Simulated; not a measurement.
# Ba2O6Bi2, a composed functional: a self-consistent calculation at fixed positions

Program: an electronic-structure code (development build), plane waves with its own PAW datasets. The cell is disordered. It was generated, and needn't be a real material.

## Input

Lengths are in Å, energies in eV and positions fractional. Keys for the starting density, mixing and convergence are left out.

```yaml
crystal:
  lattice:
    - [4.905414, -0.309573, -0.518017]
    - [-0.879947, 5.893424, 0.588757]
    - [-0.302436, 0.12297, 5.916068]
  atoms:
    - { symbol: Ba, position: [0.575249, 0.95735, 0.350494] }
    - { symbol: Ba, position: [0.07673, 0.234342, 0.966049] }
    - { symbol: O, position: [0.257582, 0.584734, 0.619955] }
    - { symbol: O, position: [0.382896, 0.071664, 0.712365] }
    - { symbol: Bi, position: [0.62962, 0.428637, 0.581971] }
    - { symbol: O, position: [0.161605, 0.241667, 0.463473] }
    - { symbol: O, position: [0.623396, 0.404179, 0.970998] }
    - { symbol: O, position: [0.09572, 0.902701, 0.545623] }
    - { symbol: O, position: [0.689957, 0.563763, 0.213437] }
    - { symbol: Bi, position: [0.601815, 0.777909, 0.874808] }
kpoints:
  mp_grid: { grid: [4, 3, 3], shift: [0.5, 0.5, 0.5] }
magnetization:
  spin_polarized: false
scf:
  occupations: { method: fermi_dirac, width: 0.0112 }
  lower_state_search: "off"
hamiltonian:
  pseudopotentials: { kind: paw }
  xc: { exchange: { rpw86: 0.75, slater: 0.25 }, correlation: pbesol }
basis:
  ecutwfc: 420
```

## Result

- Free energy: -40034.9052 eV per cell, -4003.4905 eV per atom (its zero depends on the PAW datasets)
- Energy extrapolated to zero smearing: -40034.9029 eV per cell
- Valence electrons: 86
- k-points at the start of the run: 18
- Spin: not polarised

Electrons near each atom are the smooth valence density's integral over a sphere (radii in Å: Ba 1.40, O 0.95, Bi 1.40). The spheres may overlap, only waves up to 11 Å⁻¹ are summed, and the values aren't ionic charges.

| Atom | Electrons |
|---|---|
| Ba 1 | 7.47 |
| Ba 2 | 7.42 |
| O 3 | 5.51 |
| O 4 | 5.56 |
| Bi 5 | 12.89 |
| O 6 | 5.44 |
| O 7 | 5.61 |
| O 8 | 5.37 |
| O 9 | 5.54 |
| Bi 10 | 13.01 |

Long-wave Fourier components of the smooth valence density, as its integral over the cell times exp(-iG·r), in electrons:

| h k l | d, Å | Re | Im |
|---|---|---|---|
| 0 0 1 | 5.825 | -8.74 | 15.6 |
| 0 1 0 | 5.817 | -6.03 | -1.40 |
| 1 0 0 | 4.781 | -19.4 | 7.01 |
| 0 1 1 | 4.328 | -2.40 | 2.21 |
| 1 -1 0 | 4.125 | 13.2 | -3.61 |
| 1 0 -1 | 3.964 | -7.38 | 16.7 |
| 0 1 -1 | 3.933 | 1.23 | 3.91 |
| 1 -1 -1 | 3.700 | 2.13 | 9.47 |
| 1 0 1 | 3.475 | 2.02 | 3.86 |
| 1 1 0 | 3.374 | -0.62 | -17.7 |
| 1 -1 1 | 3.109 | 2.84 | 8.18 |
| 1 1 -1 | 2.970 | -7.01 | -9.00 |
| 0 0 2 | 2.913 | 9.81 | -1.34 |
| 0 2 0 | 2.909 | 3.44 | 7.02 |

This state isn't known to be the ground state.
